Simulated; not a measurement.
# Se4Sb2, r2SCAN: a self-consistent calculation at fixed positions

Program: an electronic-structure code (development build), plane waves with its own PAW datasets. The cell is a known structure type with other elements put in, at an estimated volume. It was generated, and needn't be a real material.

## Input

Lengths are in Å, energies in eV and positions fractional. Keys for the starting density, mixing and convergence are left out.

```yaml
crystal:
  lattice:
    - [4.175782, 0.0, 0.0]
    - [0.0, 4.175782, 0.0]
    - [0.0, 0.0, 8.532012]
  atoms:
    - { symbol: Se, position: [0.0, 0.0, 0.0] }
    - { symbol: Se, position: [0.5, 0.5, 0.0] }
    - { symbol: Se, position: [0.5, 0.0, 0.63] }
    - { symbol: Se, position: [0.0, 0.5, 0.37] }
    - { symbol: Sb, position: [0.5, 0.0, 0.27] }
    - { symbol: Sb, position: [0.0, 0.5, 0.73] }
kpoints:
  mp_grid: { grid: [4, 4, 2], shift: [0.5, 0.5, 0.0] }
magnetization:
  spin_polarized: false
scf:
  occupations: { method: fermi_dirac }
  lower_state_search: "off"
hamiltonian:
  pseudopotentials: { kind: paw }
  xc: r2scan
basis:
  ecutwfc: 500
```

## Result

- Free energy: -34910.4766 eV per cell, -5818.4128 eV per atom (its zero depends on the PAW datasets)
- Energy extrapolated to zero smearing: -34910.4495 eV per cell
- Valence electrons: 94
- k-points at the start of the run: 6
- Spin: not polarised

Electrons near each atom are the smooth valence density's integral over a sphere (radii in Å: Se 1.40, Sb 1.40). The spheres may overlap, only waves up to 11 Å⁻¹ are summed, and the values aren't ionic charges.

| Atom | Electrons |
|---|---|
| Se 1 | 14.82 |
| Se 2 | 14.82 |
| Se 3 | 14.87 |
| Se 4 | 14.87 |
| Sb 5 | 12.76 |
| Sb 6 | 12.76 |

Long-wave Fourier components of the smooth valence density, as its integral over the cell times exp(-iG·r), in electrons:

| h k l | d, Å | Re | Im |
|---|---|---|---|
| 0 0 1 | 8.532 | 6.03 | 0.00 |
| 0 0 2 | 4.266 | 2.86 | 0.00 |
| 0 1 1 | 3.751 | 0.00 | -2.36 |
| 0 1 -1 | 3.751 | 0.00 | 2.36 |
| 1 0 1 | 3.751 | 0.00 | 2.36 |
| 1 0 -1 | 3.751 | 0.00 | -2.36 |
| 0 1 2 | 2.984 | 0.00 | -17.3 |
| 0 1 -2 | 2.984 | 0.00 | 17.3 |
| 1 0 2 | 2.984 | 0.00 | 17.3 |
| 1 0 -2 | 2.984 | 0.00 | -17.3 |
| 1 1 0 | 2.953 | -17.3 | 0.00 |
| 1 -1 0 | 2.953 | -17.3 | 0.00 |
| 0 0 3 | 2.844 | 43.0 | 0.00 |
| 1 1 1 | 2.790 | 36.9 | 0.00 |

This state isn't known to be the ground state.
